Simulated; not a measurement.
# BeY, HSE06: a self-consistent calculation at fixed positions

Program: an electronic-structure code (development build), plane waves with its own PAW datasets. The cell is a known structure type with other elements put in, at an estimated volume. It was generated, and needn't be a real material.

## Input

Lengths are in Å, energies in eV and positions fractional. Keys for the starting density, mixing and convergence are left out.

```yaml
crystal:
  lattice:
    - [0.0, 2.570913, 2.570913]
    - [2.570913, 0.0, 2.570913]
    - [2.570913, 2.570913, 0.0]
  atoms:
    - { symbol: Be, position: [0.5, 0.5, 0.5] }
    - { symbol: "Y", position: [0.0, 0.0, 0.0] }
kpoints:
  mp_grid: { grid: [4, 4, 4], shift: [0, 0, 0] }
magnetization:
  spin_polarized: false
scf:
  occupations: { method: gaussian, width: 0.0636 }
hamiltonian:
  pseudopotentials: { kind: paw }
  xc: hse06
basis:
  ecutwfc: 420
```

## Result

The hybrid ran on the mesh above. Its free energy and density were then corrected to a 6×6×6 mesh, by adding the change that a PBE run showed between the two meshes.

- Free energy: -3942.0942 eV per cell, -1971.0471 eV per atom (its zero depends on the PAW datasets)
- Valence electrons: 13
- k-points at the start of the run: 8
- Spin: not polarised

Electrons near each atom are the smooth valence density's integral over a sphere (radii in Å: Be 1.31, Y 1.40). The spheres may overlap, only waves up to 11 Å⁻¹ are summed, and the values aren't ionic charges.

| Atom | Electrons |
|---|---|
| Be 1 | 2.00 |
| Y 2 | 9.09 |

Long-wave Fourier components of the smooth valence density, as its integral over the cell times exp(-iG·r), in electrons:

| h k l | d, Å | Re | Im |
|---|---|---|---|
| 0 1 0 | 2.969 | 4.64 | 0.00 |
| 1 0 0 | 2.969 | 4.64 | 0.00 |
| 0 0 1 | 2.969 | 4.64 | 0.00 |
| 1 1 1 | 2.969 | 4.64 | 0.00 |
| 0 1 1 | 2.571 | 4.54 | 0.00 |
| 1 0 1 | 2.571 | 4.54 | 0.00 |
| 1 1 0 | 2.571 | 4.54 | 0.00 |
| 1 -1 0 | 1.818 | 2.34 | 0.00 |
| 0 1 -1 | 1.818 | 2.34 | 0.00 |
| 1 0 -1 | 1.818 | 2.34 | 0.00 |
| 1 2 1 | 1.818 | 2.34 | 0.00 |
| 2 1 1 | 1.818 | 2.34 | 0.00 |
| 1 1 2 | 1.818 | 2.34 | 0.00 |
| 0 2 1 | 1.550 | 1.51 | 0.00 |

This state isn't known to be the ground state.
